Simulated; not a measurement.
# Ag2I2N2H6, r2SCAN with spin-orbit coupling: a self-consistent calculation at fixed positions

Program: an electronic-structure code (development build), plane waves with its own PAW datasets. The cell is a known structure type with other elements put in, then strained and with its atoms displaced. It was generated, and needn't be a real material.

## Input

Lengths are in Å, energies in eV and positions fractional. Keys for the starting density, mixing and convergence are left out.

```yaml
crystal:
  lattice:
    - [4.494446, -0.005356, 0.03004]
    - [-0.007502, 6.339955, 0.013557]
    - [-0.904001, 0.016596, 7.241264]
  atoms:
    - { symbol: Ag, position: [0.659952, 0.257551, 0.037681] }
    - { symbol: Ag, position: [0.349298, 0.75414, 0.959158] }
    - { symbol: I, position: [0.038517, 0.240903, 0.772461] }
    - { symbol: I, position: [0.957937, 0.752573, 0.231488] }
    - { symbol: "N", position: [0.465686, 0.239718, 0.314128] }
    - { symbol: "N", position: [0.534619, 0.750697, 0.69363] }
    - { symbol: H, position: [0.632669, 0.255352, 0.419986] }
    - { symbol: H, position: [0.376558, 0.753762, 0.564468] }
    - { symbol: H, position: [0.351689, 0.40174, 0.307825] }
    - { symbol: H, position: [0.673708, 0.90945, 0.683773] }
    - { symbol: H, position: [0.659302, 0.605833, 0.695075] }
    - { symbol: H, position: [0.336854, 0.096419, 0.314319] }
kpoints:
  mp_grid: { grid: [4, 3, 3], shift: [0.0, 0.5, 0.5] }
magnetization:
  noncollinear: true
  spin_orbit: true
scf:
  occupations: { method: fermi_dirac }
hamiltonian:
  pseudopotentials: { kind: paw_fr }
  xc: r2scan
basis:
  ecutwfc: 500
```

## Result

- Free energy: -31092.7109 eV per cell, -2591.0592 eV per atom (its zero depends on the PAW datasets)
- Energy extrapolated to zero smearing: -31092.7109 eV per cell
- Valence electrons: 88
- k-points at the start of the run: 19
- Spin: spinor wavefunctions, with every site's spin moment under 0.01 μB

Electrons near each atom are the smooth valence density's integral over a sphere (radii in Å: Ag 1.40, I 1.40, N 1.02, H 0.66). The spheres may overlap, only waves up to 11 Å⁻¹ are summed, and the values aren't ionic charges.

| Atom | Electrons |
|---|---|
| Ag 1 | 17.93 |
| Ag 2 | 17.95 |
| I 3 | 15.11 |
| I 4 | 15.10 |
| N 5 | 5.30 |
| N 6 | 5.19 |
| H 7 | 0.95 |
| H 8 | 0.80 |
| H 9 | 0.74 |
| H 10 | 0.69 |
| H 11 | 0.85 |
| H 12 | 0.84 |

Long-wave Fourier components of the smooth valence density, as its integral over the cell times exp(-iG·r), in electrons:

| h k l | d, Å | Re | Im |
|---|---|---|---|
| 0 0 1 | 7.247 | 31.7 | 0.30 |
| 0 1 0 | 6.340 | 1.10 | 0.04 |
| 0 1 1 | 4.782 | 8.40 | 0.41 |
| 0 1 -1 | 4.762 | -9.14 | -0.87 |
| 1 0 0 | 4.463 | -2.71 | 0.88 |
| 1 0 -1 | 4.017 | -17.8 | 0.78 |
| 1 -1 0 | 3.653 | -14.9 | -0.31 |
| 1 1 0 | 3.647 | 16.5 | -1.72 |
| 0 0 2 | 3.623 | -4.29 | 1.42 |
| 1 0 1 | 3.616 | 0.03 | 0.24 |
| 1 -1 -1 | 3.399 | 11.8 | 0.00 |
| 1 1 -1 | 3.387 | -11.2 | -2.61 |
| 0 2 0 | 3.170 | -55.0 | 0.66 |
| 0 1 2 | 3.152 | -1.43 | 0.14 |

This state isn't known to be the ground state.
